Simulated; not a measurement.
# Zn4C4N8, a composed functional: a self-consistent calculation at fixed positions

Program: an electronic-structure code (development build), plane waves with its own PAW datasets. The cell is disordered. It was generated, and needn't be a real material.

## Input

Lengths are in Å, energies in eV and positions fractional. Keys for the starting density, mixing and convergence are left out.

```yaml
crystal:
  lattice:
    - [6.34999, -0.325146, 0.384747]
    - [-0.227815, 6.242523, -0.016788]
    - [-0.934571, 0.377532, 5.648293]
  atoms:
    - { symbol: Zn, position: [0.231281, 0.20588, 0.119091] }
    - { symbol: Zn, position: [0.558247, 0.870299, 0.675361] }
    - { symbol: Zn, position: [0.938329, 0.549957, 0.073804] }
    - { symbol: Zn, position: [0.660044, 0.479362, 0.454378] }
    - { symbol: C, position: [0.317427, 0.712448, 0.251583] }
    - { symbol: C, position: [0.031446, 0.879035, 0.323232] }
    - { symbol: C, position: [0.789163, 0.164597, 0.915254] }
    - { symbol: C, position: [0.529907, 0.572799, 0.017711] }
    - { symbol: "N", position: [0.476686, 0.289981, 0.795433] }
    - { symbol: "N", position: [0.190371, 0.002666, 0.686776] }
    - { symbol: "N", position: [0.599176, 0.096794, 0.285682] }
    - { symbol: "N", position: [0.930844, 0.749007, 0.665334] }
    - { symbol: "N", position: [0.000371, 0.379618, 0.700606] }
    - { symbol: "N", position: [0.234682, 0.637243, 0.800724] }
    - { symbol: "N", position: [0.262948, 0.420983, 0.490106] }
    - { symbol: "N", position: [0.881006, 0.091713, 0.532932] }
kpoints:
  mp_grid: { grid: [3, 3, 3], shift: [0.5, 0.0, 0.0] }
magnetization:
  spin_polarized: false
scf:
  occupations: { method: fermi_dirac, width: 0.0366 }
  lower_state_search: "off"
hamiltonian:
  pseudopotentials: { kind: paw }
  xc: { exchange: r2scan, correlation: pbe }
basis:
  ecutwfc: 500
```

## Result

- Free energy: -17329.8986 eV per cell, -1083.1187 eV per atom (its zero depends on the PAW datasets)
- Energy extrapolated to zero smearing: -17329.8814 eV per cell
- Valence electrons: 104
- k-points at the start of the run: 14
- Spin: not polarised

Electrons near each atom are the smooth valence density's integral over a sphere (radii in Å: Zn 1.40, C 1.06, N 1.02). The spheres may overlap, only waves up to 11 Å⁻¹ are summed, and the values aren't ionic charges.

| Atom | Electrons |
|---|---|
| Zn 1 | 10.62 |
| Zn 2 | 10.68 |
| Zn 3 | 10.76 |
| Zn 4 | 10.70 |
| C 5 | 2.99 |
| C 6 | 2.96 |
| C 7 | 2.95 |
| C 8 | 3.04 |
| N 9 | 4.24 |
| N 10 | 4.16 |
| N 11 | 4.24 |
| N 12 | 4.25 |
| N 13 | 4.24 |
| N 14 | 4.19 |
| N 15 | 4.20 |
| N 16 | 4.21 |

Long-wave Fourier components of the smooth valence density, as the integral over the cell of the density times exp(-iG·r), in electrons:

| h k l | d, Å | Re | Im |
|---|---|---|---|
| 1 0 0 | 6.313 | 0.21 | 0.26 |
| 0 1 0 | 6.211 | -9.48 | -3.16 |
| 0 0 1 | 5.695 | -5.43 | 6.32 |
| 1 -1 0 | 4.618 | 0.36 | -4.16 |
| 1 0 -1 | 4.458 | 10.4 | -6.62 |
| 0 1 1 | 4.330 | -12.1 | 1.27 |
| 1 1 0 | 4.259 | -9.85 | -3.78 |
| 0 1 -1 | 4.077 | 2.99 | -10.4 |
| 1 0 1 | 4.031 | 5.69 | -13.0 |
| 1 -1 -1 | 3.815 | 5.74 | 1.68 |
| 1 1 -1 | 3.455 | -11.8 | 1.82 |
| 1 -1 1 | 3.395 | -14.3 | -8.77 |
| 1 1 1 | 3.368 | -13.0 | 0.92 |
| 2 0 0 | 3.157 | 2.25 | -7.14 |

This state isn't known to be the ground state.
